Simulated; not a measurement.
# LuBr2O2, a composed functional: a self-consistent calculation at fixed positions

Program: an electronic-structure code (development build), plane waves with its own PAW datasets. The cell is a crystal's, with a point defect. It was generated, and needn't be a real material.

## Input

Lengths are in Å, energies in eV and positions fractional. Keys for the starting density, mixing and convergence are left out.

```yaml
crystal:
  lattice:
    - [3.85228, 0.10006, 0.13828]
    - [0.10006, 3.712426, -0.002903]
    - [0.306856, -0.006441, 8.524756]
  atoms:
    - { symbol: Lu, position: [0.801651, 0.746997, 0.36871] }
    - { symbol: Br, position: [0.287266, 0.227502, 0.177329] }
    - { symbol: Br, position: [0.789483, 0.713017, 0.81092] }
    - { symbol: O, position: [0.716984, 0.293558, 0.519975] }
    - { symbol: O, position: [0.267741, 0.755483, 0.514005] }
kpoints:
  mp_grid: { grid: [3, 3, 1], shift: [0, 0, 0] }
magnetization:
  spin_polarized: false
scf:
  occupations: { method: gaussian, width: 0.0238 }
hamiltonian:
  pseudopotentials: { kind: paw }
  xc:
    exchange: pbe
    correlation: pbe
    exx: { coeff: 0.402, omega: 0.242 }
basis:
  ecutwfc: 420
```

## Result

The hybrid ran on the mesh above. Its free energy and density were then corrected to a 5×5×2 mesh, by adding the change that a PBE run showed between the two meshes.

- Free energy: -21435.6176 eV per cell, -4287.1235 eV per atom (its zero depends on the PAW datasets)
- Valence electrons: 51
- k-points at the start of the run: 5
- Spin: not polarised

Electrons near each atom are the smooth valence density's integral over a sphere (radii in Å: Lu 1.40, Br 1.40, O 0.95). The spheres may overlap, only waves up to 11 Å⁻¹ are summed, and the values aren't ionic charges.

| Atom | Electrons |
|---|---|
| Lu 1 | 22.81 |
| Br 2 | 6.12 |
| Br 3 | 5.68 |
| O 4 | 5.41 |
| O 5 | 5.38 |

Long-wave Fourier components of the smooth valence density, as its integral over the cell times exp(-iG·r), in electrons:

| h k l | d, Å | Re | Im |
|---|---|---|---|
| 0 0 1 | 8.508 | -22.3 | -15.7 |
| 0 0 2 | 4.254 | 2.66 | 17.3 |
| 1 0 0 | 3.841 | 4.53 | 18.0 |
| 0 1 0 | 3.709 | -1.87 | 19.0 |
| 1 0 1 | 3.599 | 3.72 | -15.3 |
| 1 0 -1 | 3.410 | -8.86 | -9.04 |
| 0 1 -1 | 3.405 | -6.02 | -11.8 |
| 0 1 1 | 3.394 | 8.61 | -14.0 |
| 1 0 2 | 2.958 | -21.6 | 5.27 |
| 0 0 3 | 2.836 | 0.67 | -8.08 |
| 0 1 -2 | 2.801 | 19.5 | -0.42 |
| 0 1 2 | 2.789 | -21.0 | -1.86 |
| 1 0 -2 | 2.754 | 16.7 | -7.64 |
| 1 1 0 | 2.741 | -12.1 | 4.27 |

This state isn't known to be the ground state.
